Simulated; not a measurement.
# Mg6Sb4, PBE: a self-consistent calculation at fixed positions

Program: an electronic-structure code (development build), plane waves with its own PAW datasets. The cell is strained, with displaced atoms. It was generated, and needn't be a real material.

## Input

Lengths are in Å, energies in eV and positions fractional. Keys for the starting density, mixing and convergence are left out.

```yaml
crystal:
  lattice:
    - [6.776865, 4.178629, -0.341419]
    - [-2.222068, 4.114739, -0.10313]
    - [-0.188343, -0.296989, 7.3004]
  atoms:
    - { symbol: Mg, position: [0.047045, 0.945713, 0.984661] }
    - { symbol: Mg, position: [0.507801, 0.491864, 0.966063] }
    - { symbol: Sb, position: [0.163068, 0.480103, 0.22177] }
    - { symbol: Sb, position: [0.658588, 0.003687, 0.224842] }
    - { symbol: Sb, position: [0.31208, 0.026247, 0.756376] }
    - { symbol: Sb, position: [0.851963, 0.505255, 0.773066] }
    - { symbol: Mg, position: [0.148068, 0.474168, 0.603873] }
    - { symbol: Mg, position: [0.661333, 0.970597, 0.653489] }
    - { symbol: Mg, position: [0.338064, 0.016018, 0.379138] }
    - { symbol: Mg, position: [0.825938, 0.484208, 0.346886] }
kpoints:
  mp_grid: { grid: [3, 4, 3], shift: [0.0, 0.5, 0.0] }
magnetization:
  spin_polarized: false
scf:
  occupations: { method: fermi_dirac }
  lower_state_search: "off"
hamiltonian:
  pseudopotentials: { kind: paw }
  xc: pbe
basis:
  ecutwfc: 420
```

## Result

- Free energy: -37483.8053 eV per cell, -3748.3805 eV per atom (its zero depends on the PAW datasets)
- Energy extrapolated to zero smearing: -37483.7933 eV per cell
- Valence electrons: 120
- k-points at the start of the run: 18
- Spin: not polarised

Electrons near each atom are the smooth valence density's integral over a sphere (radii in Å: Mg 1.40, Sb 1.40). The spheres may overlap, only waves up to 11 Å⁻¹ are summed, and the values aren't ionic charges.

| Atom | Electrons |
|---|---|
| Mg 1 | 8.76 |
| Mg 2 | 8.66 |
| Sb 3 | 13.25 |
| Sb 4 | 13.20 |
| Sb 5 | 13.29 |
| Sb 6 | 13.24 |
| Mg 7 | 9.01 |
| Mg 8 | 8.85 |
| Mg 9 | 8.94 |
| Mg 10 | 8.89 |

Long-wave Fourier components of the smooth valence density, as its integral over the cell times exp(-iG·r), in electrons:

| h k l | d, Å | Re | Im |
|---|---|---|---|
| 1 0 0 | 7.928 | 2.31 | -3.35 |
| 0 0 1 | 7.276 | 0.63 | 2.23 |
| 1 0 -1 | 5.599 | -0.78 | -0.29 |
| 1 0 1 | 5.150 | 1.32 | 2.11 |
| 0 1 0 | 4.666 | -0.56 | -2.44 |
| 1 1 0 | 4.120 | -28.8 | -1.90 |
| 0 1 -1 | 4.002 | 0.90 | 1.57 |
| 2 0 0 | 3.964 | -19.8 | -7.79 |
| 1 -1 0 | 3.928 | -19.2 | -5.47 |
| 0 1 1 | 3.857 | -2.95 | 4.69 |
| 1 1 -1 | 3.714 | 8.42 | 2.60 |
| 0 0 2 | 3.638 | -28.2 | 1.89 |
| 2 0 -1 | 3.610 | 34.8 | -7.82 |
| 1 1 1 | 3.469 | 38.6 | 2.72 |

This state isn't known to be the ground state.
